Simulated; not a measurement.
# Sb4S4Ni4, a composed functional +U: a self-consistent calculation at fixed positions

Program: an electronic-structure code (development build), plane waves with its own PAW datasets. The cell is strained, with displaced atoms. It was generated, and needn't be a real material.

## Input

Lengths are in Å, energies in eV and positions fractional. Keys for the starting density, mixing and convergence are left out.

```yaml
crystal:
  lattice:
    - [5.758097, 0.052451, -0.008306]
    - [0.052451, 5.841689, 0.035217]
    - [-0.008306, 0.035217, 5.734111]
  atoms:
    - { symbol: Sb, position: [0.38497, 0.374257, 0.39339] }
    - { symbol: Sb, position: [0.10928, 0.613796, 0.880226] }
    - { symbol: Sb, position: [0.892622, 0.114419, 0.636688] }
    - { symbol: Sb, position: [0.618733, 0.876575, 0.121793] }
    - { symbol: S, position: [0.602247, 0.612904, 0.637739] }
    - { symbol: S, position: [0.878364, 0.380091, 0.114065] }
    - { symbol: S, position: [0.117893, 0.884938, 0.391492] }
    - { symbol: S, position: [0.385877, 0.117689, 0.883213] }
    - { symbol: Ni, position: [0.001294, 0.008228, 0.990034] }
    - { symbol: Ni, position: [0.492378, 0.990813, 0.512277] }
    - { symbol: Ni, position: [0.485126, 0.505217, 0.987351] }
    - { symbol: Ni, position: [0.012268, 0.501185, 0.492765] }
kpoints:
  mp_grid: { grid: [3, 3, 3], shift: [0.0, 0.5, 0.0] }
magnetization:
  spin_polarized: false
scf:
  occupations: { method: fermi_dirac }
  lower_state_search: "off"
hamiltonian:
  pseudopotentials: { kind: paw }
  xc: { exchange: { b88: 0.27, slater: 0.73 }, correlation: pbesol }
  hubbard:
    projectors: all-electron-ortho-atomic
    sites: [{ species: Ni, l: d, u: 7.5, j: 0.99 }]
basis:
  ecutwfc: 420
```

## Result

- Free energy: -51973.2449 eV per cell, -4331.1037 eV per atom (its zero depends on the PAW datasets)
- Energy extrapolated to zero smearing: -51973.1878 eV per cell
- Valence electrons: 156
- k-points at the start of the run: 14
- Spin: not polarised

Electrons near each atom are the smooth valence density's integral over a sphere (radii in Å: Sb 1.40, S 1.32, Ni 1.38). The spheres may overlap, only waves up to 11 Å⁻¹ are summed, and the values aren't ionic charges.

| Atom | Electrons |
|---|---|
| Sb 1 | 13.32 |
| Sb 2 | 13.36 |
| Sb 3 | 13.42 |
| Sb 4 | 13.29 |
| S 5 | 5.46 |
| S 6 | 5.42 |
| S 7 | 5.43 |
| S 8 | 5.45 |
| Ni 9 | 18.32 |
| Ni 10 | 18.19 |
| Ni 11 | 18.30 |
| Ni 12 | 18.16 |

Eigenvalues of the Hubbard occupation matrices (for one spin):

- Ni 9 3d: 0.83 0.84 0.95 0.95 0.96
- Ni 10 3d: 0.82 0.83 0.96 0.96 0.96
- Ni 11 3d: 0.81 0.84 0.96 0.96 0.96
- Ni 12 3d: 0.82 0.84 0.96 0.96 0.96

Long-wave Fourier components of the smooth valence density, as its integral over the cell times exp(-iG·r), in electrons:

| h k l | d, Å | Re | Im |
|---|---|---|---|
| 0 1 0 | 5.841 | 0.06 | 0.39 |
| 1 0 0 | 5.757 | 0.48 | -3.86 |
| 0 0 1 | 5.734 | 0.48 | 5.16 |
| 1 1 0 | 4.138 | -0.48 | 13.1 |
| 0 1 1 | 4.117 | 0.66 | 14.1 |
| 1 0 -1 | 4.069 | 0.66 | -10.4 |
| 0 1 -1 | 4.067 | -0.70 | 11.5 |
| 1 -1 0 | 4.064 | 1.21 | 17.1 |
| 1 0 1 | 4.056 | 1.42 | 15.4 |
| 1 1 1 | 3.366 | 37.3 | 10.3 |
| 1 1 -1 | 3.345 | 37.4 | -11.3 |
| 1 -1 -1 | 3.332 | 37.5 | 7.75 |
| 1 -1 1 | 3.299 | 35.6 | -3.19 |
| 0 2 0 | 2.920 | 57.5 | -0.77 |

This state isn't known to be the ground state.
